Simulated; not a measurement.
# TaSe2Pb, a composed functional: a self-consistent calculation at fixed positions

Program: an electronic-structure code (development build), plane waves with its own PAW datasets. The cell is strained, with displaced atoms. It was generated, and needn't be a real material.

## Input

Lengths are in Å, energies in eV and positions fractional. Keys for the starting density, mixing and convergence are left out.

```yaml
crystal:
  lattice:
    - [3.630652, 0.020811, -0.049635]
    - [-1.797303, 3.038021, 0.051466]
    - [-0.13491, 0.083635, 9.60902]
  atoms:
    - { symbol: Ta, position: [0.319366, 0.71674, 0.535066] }
    - { symbol: Se, position: [0.064452, 0.017122, 0.326166] }
    - { symbol: Se, position: [0.008914, 0.990998, 0.689062] }
    - { symbol: Pb, position: [0.013064, 0.975933, 0.010541] }
kpoints:
  mp_grid: { grid: [4, 4, 1], shift: [0, 0, 0] }
magnetization:
  spin_polarized: false
scf:
  occupations: { method: cold, width: 0.0121 }
hamiltonian:
  pseudopotentials: { kind: paw }
  xc:
    exchange: pbe
    correlation: pbe
    exx: { coeff: 0.43, omega: 0.261 }
basis:
  ecutwfc: 420
```

## Result

The hybrid ran on the mesh above. Its free energy and density were then corrected to a 6×6×2 mesh, by adding the change that a PBE run showed between the two meshes.

- Free energy: -32790.7657 eV per cell, -8197.6914 eV per atom (its zero depends on the PAW datasets)
- Valence electrons: 59
- k-points at the start of the run: 10
- Spin: not polarised

Electrons near each atom are the smooth valence density's integral over a sphere (radii in Å: Ta 1.40, Se 1.40, Pb 1.40). The spheres may overlap, only waves up to 11 Å⁻¹ are summed, and the values aren't ionic charges.

| Atom | Electrons |
|---|---|
| Ta 1 | 11.03 |
| Se 2 | 14.98 |
| Se 3 | 15.34 |
| Pb 4 | 11.86 |

Long-wave Fourier components of the smooth valence density, as the integral over the cell of the density times exp(-iG·r), in electrons:

| h k l | d, Å | Re | Im |
|---|---|---|---|
| 0 0 1 | 9.605 | -11.6 | 2.33 |
| 0 0 2 | 4.803 | 1.52 | -3.74 |
| 0 0 3 | 3.202 | 24.1 | -0.41 |
| 1 0 0 | 3.135 | 26.3 | -11.8 |
| 1 -1 0 | 3.102 | 23.8 | -2.31 |
| 0 1 0 | 3.048 | 27.9 | 6.97 |
| 1 0 -1 | 2.994 | 3.30 | 7.10 |
| 1 -1 -1 | 2.981 | 6.00 | -2.64 |
| 1 0 1 | 2.967 | -0.66 | 7.35 |
| 1 -1 1 | 2.924 | 0.61 | -4.10 |
| 0 1 1 | 2.920 | -3.33 | -4.77 |
| 0 1 -1 | 2.890 | 2.33 | -4.20 |
| 1 -1 -2 | 2.646 | -13.1 | 1.90 |
| 1 0 -2 | 2.643 | -8.70 | -3.06 |

This state isn't known to be the ground state.
